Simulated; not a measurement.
# GaPr3, a composed functional: a self-consistent calculation at fixed positions

Program: an electronic-structure code (development build), plane waves with its own PAW datasets. The cell is a known structure type with other elements put in, at an estimated volume. It was generated, and needn't be a real material.

## Input

Lengths are in Å, energies in eV and positions fractional. Keys for the starting density, mixing and convergence are left out.

```yaml
crystal:
  lattice:
    - [5.021693, 0.0, 0.0]
    - [0.0, 5.021693, 0.0]
    - [0.0, 0.0, 5.021693]
  atoms:
    - { symbol: Ga, position: [0.0, 0.0, 0.0], spin: 0.0 }
    - { symbol: Pr, position: [0.0, 0.5, 0.5], spin: 2.0 }
    - { symbol: Pr, position: [0.5, 0.0, 0.5], spin: 2.0 }
    - { symbol: Pr, position: [0.5, 0.5, 0.0], spin: 2.0 }
kpoints:
  mp_grid: { grid: [2, 2, 2], shift: [0, 0, 0] }
magnetization:
  spin_polarized: true
scf:
  occupations: { method: fermi_dirac }
hamiltonian:
  pseudopotentials: { kind: paw }
  xc:
    exchange: pbe
    correlation: pbe
    exx: { coeff: 0.315, omega: 0.147 }
basis:
  ecutwfc: 420
```

## Result

The hybrid ran on the mesh above. Its density was then corrected to a 4×4×4 mesh, by adding the change that a PBE run showed between the two meshes.

- Free energy: -24600.2900 eV per cell, -6150.0725 eV per atom (its zero depends on the PAW datasets)
- Energy extrapolated to zero smearing: -24600.2726 eV per cell
- Valence electrons: 52
- Spin: collinear
- Total spin moment of the cell: about 7.4 μB

Electrons near each atom are the smooth valence density's integral over a sphere (radii in Å: Ga 1.40, Pr 1.40). The spheres may overlap, only waves up to 11 Å⁻¹ are summed, and the values aren't ionic charges. The spin moments are the program's own, from other spheres that don't overlap.

| Atom | Electrons | Spin moment, μB |
|---|---|---|
| Ga 1 | 11.82 | -0.06 |
| Pr 2 | 10.36 | 2.28 |
| Pr 3 | 10.37 | 2.22 |
| Pr 4 | 10.36 | 2.29 |

Long-wave Fourier components of the smooth valence density, as its integral over the cell times exp(-iG·r), in electrons:

| h k l | d, Å | Re | Im |
|---|---|---|---|
| 0 0 1 | 5.022 | 2.07 | 0.00 |
| 0 1 0 | 5.022 | 2.10 | 0.00 |
| 1 0 0 | 5.022 | 2.07 | 0.00 |
| 0 1 1 | 3.551 | 3.18 | 0.00 |
| 0 1 -1 | 3.551 | 3.19 | 0.00 |
| 1 0 1 | 3.551 | 3.19 | 0.00 |
| 1 0 -1 | 3.551 | 3.17 | 0.00 |
| 1 1 0 | 3.551 | 3.20 | 0.00 |
| 1 -1 0 | 3.551 | 3.20 | 0.00 |
| 1 1 1 | 2.899 | 24.5 | 0.00 |
| 1 1 -1 | 2.899 | 24.5 | 0.00 |
| 1 -1 1 | 2.899 | 24.5 | 0.00 |
| 1 -1 -1 | 2.899 | 24.5 | 0.00 |
| 0 0 2 | 2.511 | 20.6 | 0.00 |

This state isn't known to be the ground state. An open f shell has many self-consistent states, and a run often ends in a higher one.
